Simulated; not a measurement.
# K2CdSe2O6, PBE with spin-orbit coupling: a self-consistent calculation at fixed positions

Program: an electronic-structure code (development build), plane waves with its own PAW datasets. The cell is strained, with displaced atoms. It was generated, and needn't be a real material.

## Input

Lengths are in Å, energies in eV and positions fractional. Keys for the starting density, mixing and convergence are left out.

```yaml
crystal:
  lattice:
    - [5.902198, 0.059125, 0.193978]
    - [-2.899895, 4.701179, -0.082812]
    - [0.180907, -3.135677, 6.37263]
  atoms:
    - { symbol: K, position: [0.789386, 0.614808, 0.423503] }
    - { symbol: K, position: [0.192062, 0.394913, 0.571028] }
    - { symbol: Cd, position: [0.028885, 0.079647, 0.020669] }
    - { symbol: Se, position: [0.626533, 0.272426, 0.87189] }
    - { symbol: Se, position: [0.356415, 0.759682, 0.138664] }
    - { symbol: O, position: [0.735657, 0.016781, 0.734776] }
    - { symbol: O, position: [0.739004, 0.483469, 0.760212] }
    - { symbol: O, position: [0.311756, 0.006212, 0.764132] }
    - { symbol: O, position: [0.257198, 0.965021, 0.228515] }
    - { symbol: O, position: [0.683585, 0.943982, 0.236683] }
    - { symbol: O, position: [0.287798, 0.540279, 0.255823] }
kpoints:
  mp_grid: { grid: [4, 4, 3], shift: [0.0, 0.5, 0.0] }
magnetization:
  noncollinear: true
  spin_orbit: true
scf:
  occupations: { method: fermi_dirac }
hamiltonian:
  pseudopotentials: { kind: paw_fr }
  xc: pbe
basis:
  ecutwfc: 420
```

## Result

- Free energy: -25670.9949 eV per cell, -2333.7268 eV per atom (its zero depends on the PAW datasets)
- Energy extrapolated to zero smearing: -25670.9949 eV per cell
- Valence electrons: 106
- k-points at the start of the run: 24
- Spin: spinor wavefunctions, with every site's spin moment under 0.01 μB

Electrons near each atom are the smooth valence density's integral over a sphere (radii in Å: K 1.40, Cd 1.40, Se 1.40, O 0.95). The spheres may overlap, only waves up to 11 Å⁻¹ are summed, and the values aren't ionic charges.

| Atom | Electrons |
|---|---|
| K 1 | 7.85 |
| K 2 | 7.85 |
| Cd 3 | 18.58 |
| Se 4 | 17.80 |
| Se 5 | 18.59 |
| O 6 | 5.68 |
| O 7 | 5.98 |
| O 8 | 5.83 |
| O 9 | 6.15 |
| O 10 | 5.78 |
| O 11 | 5.91 |

Long-wave Fourier components of the smooth valence density, as its integral over the cell times exp(-iG·r), in electrons:

| h k l | d, Å | Re | Im |
|---|---|---|---|
| 0 0 1 | 6.372 | 24.6 | -3.06 |
| 1 0 0 | 4.954 | -3.59 | -3.57 |
| 1 -1 0 | 4.736 | -2.85 | 3.33 |
| 0 1 -1 | 4.586 | -3.95 | -4.96 |
| 1 -1 1 | 4.498 | 17.2 | -0.89 |
| 1 0 -1 | 4.358 | 20.8 | -2.50 |
| 0 1 0 | 4.247 | 13.3 | -4.26 |
| 1 0 1 | 3.578 | -18.1 | -4.83 |
| 0 1 -2 | 3.354 | -17.4 | -2.35 |
| 1 -1 -1 | 3.352 | -18.1 | 1.66 |
| 0 0 2 | 3.186 | -9.75 | -4.36 |
| 1 -1 2 | 3.108 | 45.5 | 3.27 |
| 0 1 1 | 2.980 | 40.8 | -9.49 |
| 1 0 -2 | 2.964 | 44.1 | 3.11 |

This state isn't known to be the ground state.
